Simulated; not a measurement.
# ZnBr2, a composed functional: a self-consistent calculation at fixed positions

Program: an electronic-structure code (development build), plane waves with its own PAW datasets. The cell is a known structure type with other elements put in, at an estimated volume. It was generated, and needn't be a real material.

## Input

Lengths are in Å, energies in eV and positions fractional. Keys for the starting density, mixing and convergence are left out.

```yaml
crystal:
  lattice:
    - [3.907843, 0.0, 0.0]
    - [-1.953921, 3.384293, 0.0]
    - [-1.953921, 1.128098, 6.589698]
  atoms:
    - { symbol: Zn, position: [0.0, 0.0, 0.0] }
    - { symbol: Br, position: [0.25, 0.75, 0.75] }
    - { symbol: Br, position: [0.75, 0.25, 0.25] }
kpoints:
  mp_grid: { grid: [5, 5, 3], shift: [0.5, 0.5, 0.5] }
magnetization:
  spin_polarized: false
scf:
  occupations: { method: gaussian, width: 0.0291 }
  lower_state_search: "off"
hamiltonian:
  pseudopotentials: { kind: paw }
  xc: { exchange: pbe, correlation: pbe }
basis:
  ecutwfc: 420
```

## Result

- Free energy: -8887.5835 eV per cell, -2962.5278 eV per atom (its zero depends on the PAW datasets)
- Energy extrapolated to zero smearing: -8887.5835 eV per cell
- Valence electrons: 26
- k-points at the start of the run: 24
- Spin: not polarised

Electrons near each atom are the smooth valence density's integral over a sphere (radii in Å: Zn 1.40, Br 1.40). The spheres may overlap, only waves up to 11 Å⁻¹ are summed, and the values aren't ionic charges.

| Atom | Electrons |
|---|---|
| Zn 1 | 10.76 |
| Br 2 | 5.98 |
| Br 3 | 5.98 |

Long-wave Fourier components of the smooth valence density, as its integral over the cell times exp(-iG·r), in electrons:

| h k l | d, Å | Re | Im |
|---|---|---|---|
| 0 0 1 | 6.590 | 10.8 | 0.00 |
| 1 0 0 | 3.336 | 8.77 | 0.00 |
| 0 1 0 | 3.336 | 8.77 | 0.00 |
| 1 -1 -1 | 3.336 | 8.77 | 0.00 |
| 0 0 2 | 3.295 | 2.09 | 0.00 |
| 1 0 -1 | 3.202 | 2.25 | 0.00 |
| 0 1 1 | 3.202 | 2.25 | 0.00 |
| 1 -1 0 | 3.202 | 2.25 | 0.00 |
| 1 0 1 | 2.792 | 12.9 | 0.00 |
| 0 1 -1 | 2.792 | 12.9 | 0.00 |
| 1 -1 -2 | 2.792 | 12.9 | 0.00 |
| 1 0 -2 | 2.571 | 7.57 | 0.00 |
| 0 1 2 | 2.571 | 7.57 | 0.00 |
| 1 -1 1 | 2.571 | 7.57 | 0.00 |

This state isn't known to be the ground state.
